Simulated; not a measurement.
# Si2Gd2Co2, r2SCAN: a self-consistent calculation at fixed positions

Program: an electronic-structure code (development build), plane waves with its own PAW datasets. The cell is a known structure type with other elements put in, at an estimated volume. It was generated, and needn't be a real material.

## Input

Lengths are in Å, energies in eV and positions fractional. Keys for the starting density, mixing and convergence are left out.

```yaml
crystal:
  lattice:
    - [4.029608, 0.0, 0.0]
    - [0.0, 4.029608, 0.0]
    - [0.0, 0.0, 6.60408]
  atoms:
    - { symbol: Si, position: [0.0, 0.5, 0.81] }
    - { symbol: Si, position: [0.5, 0.0, 0.19] }
    - { symbol: Gd, position: [0.0, 0.5, 0.31] }
    - { symbol: Gd, position: [0.5, 0.0, 0.69] }
    - { symbol: Co, position: [0.0, 0.0, 0.0] }
    - { symbol: Co, position: [0.5, 0.5, 0.0] }
kpoints:
  mp_grid: { grid: [5, 5, 3], shift: [0.5, 0.5, 0.0] }
magnetization:
  spin_polarized: false
scf:
  occupations: { method: fermi_dirac }
  lower_state_search: standard
hamiltonian:
  pseudopotentials: { kind: paw }
  xc: r2scan
basis:
  ecutwfc: 500
```

## Result

- Free energy: -30221.2980 eV per cell, -5036.8830 eV per atom (its zero depends on the PAW datasets)
- Energy extrapolated to zero smearing: -30221.1220 eV per cell
- Valence electrons: 78
- k-points at the start of the run: 38 (the crystal's symmetry wasn't imposed)
- Spin: not polarised

Electrons near each atom are the smooth valence density's integral over a sphere (radii in Å: Si 1.40, Gd 1.40, Co 1.39). The spheres may overlap, only waves up to 11 Å⁻¹ are summed, and the values aren't ionic charges.

| Atom | Electrons |
|---|---|
| Si 1 | 3.65 |
| Si 2 | 3.65 |
| Gd 3 | 15.90 |
| Gd 4 | 15.90 |
| Co 5 | 17.00 |
| Co 6 | 17.00 |

Long-wave Fourier components of the smooth valence density, as its integral over the cell times exp(-iG·r), in electrons:

| h k l | d, Å | Re | Im |
|---|---|---|---|
| 0 0 1 | 6.604 | 22.6 | 0.00 |
| 0 1 1 | 3.440 | 0.00 | 18.9 |
| 0 1 -1 | 3.440 | 0.00 | -18.9 |
| 1 0 1 | 3.440 | 0.00 | -18.9 |
| 1 0 -1 | 3.440 | 0.00 | 18.9 |
| 0 0 2 | 3.302 | 7.49 | 0.00 |
| 1 1 0 | 2.849 | 2.66 | 0.00 |
| 1 -1 0 | 2.849 | 2.65 | 0.00 |
| 1 1 1 | 2.616 | 29.8 | 0.00 |
| 1 1 -1 | 2.616 | 29.8 | 0.00 |
| 1 -1 1 | 2.616 | 29.8 | 0.00 |
| 1 -1 -1 | 2.616 | 29.8 | 0.00 |
| 0 1 2 | 2.554 | 0.00 | -13.1 |
| 0 1 -2 | 2.554 | 0.00 | 13.1 |

This state isn't known to be the ground state.
